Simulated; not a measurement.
# Li2Nb2O6, r2SCAN: a self-consistent calculation at fixed positions

Program: an electronic-structure code (development build), plane waves with its own PAW datasets. The cell matches entry 9016248 of the Crystallography Open Database, at 0.969 times its volume per atom.

## Input

Lengths are in Å, energies in eV and positions fractional. Keys for the starting density, mixing and convergence are left out.

```yaml
crystal:
  lattice:
    - [2.57917249, 1.48908118, 4.73606734]
    - [-2.57917249, 1.48908118, 4.73606734]
    - [0.0, -2.97817225, 4.73606734]
  atoms:
    - { symbol: Li, position: [0.379, 0.379, 0.379] }
    - { symbol: Li, position: [0.621, 0.621, 0.621] }
    - { symbol: Nb, position: [0.1457, 0.1457, 0.1457] }
    - { symbol: Nb, position: [0.8543, 0.8543, 0.8543] }
    - { symbol: O, position: [0.546, 0.943, 0.225] }
    - { symbol: O, position: [0.225, 0.546, 0.943] }
    - { symbol: O, position: [0.943, 0.225, 0.546] }
    - { symbol: O, position: [0.454, 0.057, 0.775] }
    - { symbol: O, position: [0.775, 0.454, 0.057] }
    - { symbol: O, position: [0.057, 0.775, 0.454] }
kpoints:
  mp_grid: { grid: [4, 4, 4], shift: [0.0, 0.0, 0.0] }
magnetization:
  spin_polarized: false
scf:
  occupations: { method: fermi_dirac }
  lower_state_search: "off"
hamiltonian:
  pseudopotentials: { kind: paw }
  xc: r2scan
basis:
  ecutwfc: 500
```

## Result

- Free energy: -12960.5606 eV per cell, -1296.0561 eV per atom (its zero depends on the PAW datasets)
- Energy extrapolated to zero smearing: -12960.5606 eV per cell
- Valence electrons: 68
- k-points at the start of the run: 14
- Spin: not polarised

Electrons near each atom are the smooth valence density's integral over a sphere (radii in Å: Li 1.40, Nb 1.40, O 0.95). The spheres may overlap, only waves up to 11 Å⁻¹ are summed, and the values aren't ionic charges.

| Atom | Electrons |
|---|---|
| Li 1 | 3.19 |
| Li 2 | 3.19 |
| Nb 3 | 12.31 |
| Nb 4 | 12.31 |
| O 5 | 5.83 |
| O 6 | 5.83 |
| O 7 | 5.83 |
| O 8 | 5.83 |
| O 9 | 5.83 |
| O 10 | 5.83 |

Long-wave Fourier components of the smooth valence density, as its integral over the cell times exp(-iG·r), in electrons:

| h k l | d, Å | Re | Im |
|---|---|---|---|
| 1 1 1 | 4.736 | -21.7 | 0.00 |
| 0 0 1 | 4.262 | 8.96 | 0.00 |
| 0 1 0 | 4.262 | 8.96 | 0.00 |
| 1 0 0 | 4.262 | 8.96 | 0.00 |
| 0 1 1 | 3.782 | -7.78 | 0.00 |
| 1 1 0 | 3.782 | -7.78 | 0.00 |
| 1 0 1 | 3.782 | -7.78 | 0.00 |
| 1 2 1 | 2.780 | -11.5 | 0.00 |
| 1 1 2 | 2.780 | -11.5 | 0.00 |
| 2 1 1 | 2.780 | -11.5 | 0.00 |
| 1 0 -1 | 2.579 | 2.79 | 0.00 |
| 1 -1 0 | 2.579 | 2.79 | 0.00 |
| 0 1 -1 | 2.579 | 2.79 | 0.00 |
| 1 2 2 | 2.398 | 1.50 | 0.00 |

This state isn't known to be the ground state.
